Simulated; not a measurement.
# YPd3, r2SCAN with spin-orbit coupling: a self-consistent calculation at fixed positions

Program: an electronic-structure code (development build), plane waves with its own PAW datasets. The cell is a known structure type with other elements put in, at an estimated volume. It was generated, and needn't be a real material.

## Input

Lengths are in Å, energies in eV and positions fractional. Keys for the starting density, mixing and convergence are left out.

```yaml
crystal:
  lattice:
    - [4.09272, 0.0, 0.0]
    - [0.0, 4.09272, 0.0]
    - [0.0, 0.0, 4.09272]
  atoms:
    - { symbol: "Y", position: [0.0, 0.0, 0.0] }
    - { symbol: Pd, position: [0.0, 0.5, 0.5], spin: 1, spin_axis: [0.98805, -0.11726, 0.10004] }
    - { symbol: Pd, position: [0.5, 0.0, 0.5], spin: 1, spin_axis: [0.98805, -0.11726, 0.10004] }
    - { symbol: Pd, position: [0.5, 0.5, 0.0], spin: 1, spin_axis: [0.98805, -0.11726, 0.10004] }
kpoints:
  mp_grid: { grid: [5, 5, 5], shift: [0.5, 0.5, 0.5] }
magnetization:
  noncollinear: true
  spin_orbit: true
scf:
  occupations: { method: fermi_dirac, width: 0.0165 }
hamiltonian:
  pseudopotentials: { kind: paw_fr }
  xc: r2scan
basis:
  ecutwfc: 500
```

## Result

- Free energy: -24793.9593 eV per cell, -6198.4898 eV per atom (its zero depends on the PAW datasets)
- Energy extrapolated to zero smearing: -24793.9571 eV per cell
- Valence electrons: 65
- k-points at the start of the run: 63
- Spin: spinor wavefunctions, with every site's spin moment under 0.01 μB

Electrons near each atom are the smooth valence density's integral over a sphere (radii in Å: Y 1.40, Pd 1.40). The spheres may overlap, only waves up to 11 Å⁻¹ are summed, and the values aren't ionic charges.

| Atom | Electrons |
|---|---|
| Y 1 | 9.01 |
| Pd 2 | 17.38 |
| Pd 3 | 17.38 |
| Pd 4 | 17.38 |

Long-wave Fourier components of the smooth valence density, as its integral over the cell times exp(-iG·r), in electrons:

| h k l | d, Å | Re | Im |
|---|---|---|---|
| 0 0 1 | 4.093 | -7.13 | 0.00 |
| 0 1 0 | 4.093 | -7.13 | 0.00 |
| 1 0 0 | 4.093 | -7.13 | 0.00 |
| 0 1 1 | 2.894 | -6.34 | 0.00 |
| 0 1 -1 | 2.894 | -6.34 | 0.00 |
| 1 0 1 | 2.894 | -6.34 | 0.00 |
| 1 0 -1 | 2.894 | -6.34 | 0.00 |
| 1 1 0 | 2.894 | -6.34 | 0.00 |
| 1 -1 0 | 2.894 | -6.34 | 0.00 |
| 1 1 1 | 2.363 | 31.5 | 0.00 |
| 1 1 -1 | 2.363 | 31.5 | 0.00 |
| 1 -1 1 | 2.363 | 31.5 | 0.00 |
| 1 -1 -1 | 2.363 | 31.5 | 0.00 |
| 0 0 2 | 2.046 | 26.0 | 0.00 |

This state isn't known to be the ground state.
